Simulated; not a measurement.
# Be2Ga2Eu2, PBE: a self-consistent calculation at fixed positions

Program: an electronic-structure code (development build), plane waves with its own PAW datasets. The cell is a known structure type with other elements put in, then strained and with its atoms displaced. It was generated, and needn't be a real material.

## Input

Lengths are in Å, energies in eV and positions fractional. Keys for the starting density, mixing and convergence are left out.

```yaml
crystal:
  lattice:
    - [2.083055, 3.62937, -0.019349]
    - [-2.111163, 3.645598, 0.009336]
    - [-0.052586, -0.010597, 7.67113]
  atoms:
    - { symbol: Be, position: [0.334417, 0.341805, 0.748429] }
    - { symbol: Be, position: [0.672012, 0.679779, 0.251976] }
    - { symbol: Ga, position: [0.335267, 0.336324, 0.25673] }
    - { symbol: Ga, position: [0.672166, 0.650318, 0.752112] }
    - { symbol: Eu, position: [0.000659, 0.995, 0.99982] }
    - { symbol: Eu, position: [0.995425, 0.996406, 0.497283] }
kpoints:
  mp_grid: { grid: [5, 5, 3], shift: [0.5, 0.0, 0.5] }
magnetization:
  spin_polarized: false
scf:
  occupations: { method: fermi_dirac }
  lower_state_search: "off"
hamiltonian:
  pseudopotentials: { kind: paw }
  xc: pbe
basis:
  ecutwfc: 420
```

## Result

- Free energy: -25273.0510 eV per cell, -4212.1752 eV per atom (its zero depends on the PAW datasets)
- Energy extrapolated to zero smearing: -25272.2052 eV per cell
- Valence electrons: 64
- k-points at the start of the run: 38
- Spin: not polarised

Electrons near each atom are the smooth valence density's integral over a sphere (radii in Å: Be 1.31, Ga 1.40, Eu 1.40). The spheres may overlap, only waves up to 11 Å⁻¹ are summed, and the values aren't ionic charges.

| Atom | Electrons |
|---|---|
| Be 1 | 1.79 |
| Be 2 | 1.79 |
| Ga 3 | 12.20 |
| Ga 4 | 12.19 |
| Eu 5 | 14.74 |
| Eu 6 | 14.75 |

Long-wave Fourier components of the smooth valence density, as its integral over the cell times exp(-iG·r), in electrons:

| h k l | d, Å | Re | Im |
|---|---|---|---|
| 0 0 1 | 7.671 | -0.40 | -0.23 |
| 0 0 2 | 3.835 | 0.78 | 1.59 |
| 0 1 0 | 3.646 | 10.4 | 0.21 |
| 1 1 0 | 3.637 | 12.3 | 0.81 |
| 1 0 0 | 3.621 | 11.6 | 0.53 |
| 0 1 1 | 3.306 | -14.6 | -0.39 |
| 1 0 -1 | 3.292 | 15.6 | -0.07 |
| 1 1 -1 | 3.290 | -15.7 | -1.00 |
| 1 1 1 | 3.283 | 16.0 | -0.46 |
| 0 1 -1 | 3.279 | 14.8 | 1.48 |
| 1 0 1 | 3.258 | -15.2 | 0.32 |
| 0 1 2 | 2.656 | 27.1 | 0.60 |
| 1 0 -2 | 2.651 | 25.2 | 0.14 |
| 1 1 -2 | 2.643 | 25.4 | 0.91 |

This state isn't known to be the ground state.
